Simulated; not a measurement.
# WB6, PBE: a self-consistent calculation at fixed positions

Program: an electronic-structure code (development build), plane waves with its own PAW datasets. The cell is disordered. It was generated, and needn't be a real material.

## Input

Lengths are in Å, energies in eV and positions fractional. Keys for the starting density, mixing and convergence are left out.

```yaml
crystal:
  lattice:
    - [3.989263, -0.269378, 0.126625]
    - [0.091453, 4.661857, 0.059515]
    - [-0.120697, 0.4513, 3.322444]
  atoms:
    - { symbol: W, position: [0.899147, 0.398194, 0.128438] }
    - { symbol: B, position: [0.831002, 0.910345, 0.982939] }
    - { symbol: B, position: [0.40826, 0.079442, 0.167992] }
    - { symbol: B, position: [0.433483, 0.89332, 0.705517] }
    - { symbol: B, position: [0.01435, 0.92827, 0.47843] }
    - { symbol: B, position: [0.430875, 0.659541, 0.293126] }
    - { symbol: B, position: [0.334312, 0.322023, 0.676228] }
kpoints:
  mp_grid: { grid: [5, 4, 5], shift: [0.0, 0.0, 0.5] }
magnetization:
  spin_polarized: false
scf:
  occupations: { method: fermi_dirac }
  lower_state_search: "off"
hamiltonian:
  pseudopotentials: { kind: paw }
  xc: pbe
basis:
  ecutwfc: 420
```

## Result

- Free energy: -11314.0177 eV per cell, -1616.2882 eV per atom (its zero depends on the PAW datasets)
- Energy extrapolated to zero smearing: -11313.9634 eV per cell
- Valence electrons: 32
- k-points at the start of the run: 51
- Spin: not polarised

Electrons near each atom are the smooth valence density's integral over a sphere (radii in Å: W 1.40, B 1.15). The spheres may overlap, only waves up to 11 Å⁻¹ are summed, and the values aren't ionic charges.

| Atom | Electrons |
|---|---|
| W 1 | 12.44 |
| B 2 | 3.15 |
| B 3 | 3.15 |
| B 4 | 3.16 |
| B 5 | 3.02 |
| B 6 | 2.93 |
| B 7 | 2.82 |

Long-wave Fourier components of the smooth valence density, as its integral over the cell times exp(-iG·r), in electrons:

| h k l | d, Å | Re | Im |
|---|---|---|---|
| 0 1 0 | 4.608 | -3.19 | -3.99 |
| 1 0 0 | 3.996 | 4.53 | 2.92 |
| 0 0 1 | 3.319 | 4.88 | -5.87 |
| 1 -1 0 | 3.090 | -5.50 | 0.49 |
| 1 1 0 | 2.953 | -2.46 | -5.88 |
| 0 1 1 | 2.901 | -5.50 | 1.14 |
| 1 0 -1 | 2.562 | 0.39 | 7.02 |
| 1 0 1 | 2.545 | 5.86 | 0.45 |
| 0 1 -1 | 2.524 | -0.72 | -6.10 |
| 1 -1 -1 | 2.388 | -3.92 | -3.83 |
| 1 1 1 | 2.310 | -5.96 | -2.52 |
| 0 2 0 | 2.304 | 2.06 | 6.10 |
| 1 -1 1 | 2.154 | -3.36 | 3.46 |
| 1 1 -1 | 2.115 | 1.58 | -2.68 |

This state isn't known to be the ground state.
